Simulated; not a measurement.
# Pt3Tm, a composed functional: a self-consistent calculation at fixed positions

Program: an electronic-structure code (development build), plane waves with its own PAW datasets. The cell is a known structure type with other elements put in, at an estimated volume. It was generated, and needn't be a real material.

## Input

Lengths are in Å, energies in eV and positions fractional. Keys for the starting density, mixing and convergence are left out.

```yaml
crystal:
  lattice:
    - [4.10106233, 0.0, 0.0]
    - [0.0, 4.10106233, 0.0]
    - [0.0, 0.0, 4.10106233]
  atoms:
    - { symbol: Pt, position: [0.0, 0.5, 0.5] }
    - { symbol: Pt, position: [0.5, 0.0, 0.5] }
    - { symbol: Pt, position: [0.5, 0.5, 0.0] }
    - { symbol: Tm, position: [0.0, 0.0, 0.0] }
kpoints:
  mp_grid: { grid: [5, 5, 5], shift: [0.0, 0.0, 0.0] }
magnetization:
  spin_polarized: false
scf:
  occupations: { method: fermi_dirac, width: 0.0394 }
  lower_state_search: standard
hamiltonian:
  pseudopotentials: { kind: paw }
  xc: { exchange: r2scan, correlation: pbe }
basis:
  ecutwfc: 500
```

## Result

- Free energy: -50527.7220 eV per cell, -12631.9305 eV per atom (its zero depends on the PAW datasets)
- Energy extrapolated to zero smearing: -50527.6632 eV per cell
- Valence electrons: 77
- k-points at the start of the run: 63 (the crystal's symmetry wasn't imposed)
- Spin: not polarised

Electrons near each atom are the smooth valence density's integral over a sphere (radii in Å: Pt 1.40, Tm 1.40). The spheres may overlap, only waves up to 11 Å⁻¹ are summed, and the values aren't ionic charges.

| Atom | Electrons |
|---|---|
| Pt 1 | 17.01 |
| Pt 2 | 17.01 |
| Pt 3 | 17.01 |
| Tm 4 | 21.05 |

Long-wave Fourier components of the smooth valence density, as its integral over the cell times exp(-iG·r), in electrons:

| h k l | d, Å | Re | Im |
|---|---|---|---|
| 0 0 1 | 4.101 | 4.67 | 0.00 |
| 0 1 0 | 4.101 | 4.67 | 0.00 |
| 1 0 0 | 4.101 | 4.67 | 0.00 |
| 0 1 1 | 2.900 | 4.85 | 0.00 |
| 0 1 -1 | 2.900 | 4.85 | 0.00 |
| 1 0 1 | 2.900 | 4.85 | 0.00 |
| 1 0 -1 | 2.900 | 4.85 | 0.00 |
| 1 1 0 | 2.900 | 4.85 | 0.00 |
| 1 -1 0 | 2.900 | 4.85 | 0.00 |
| 1 1 1 | 2.368 | 38.3 | 0.00 |
| 1 1 -1 | 2.368 | 38.3 | 0.00 |
| 1 -1 1 | 2.368 | 38.3 | 0.00 |
| 1 -1 -1 | 2.368 | 38.3 | 0.00 |
| 0 0 2 | 2.050 | 31.9 | 0.00 |

This state isn't known to be the ground state.
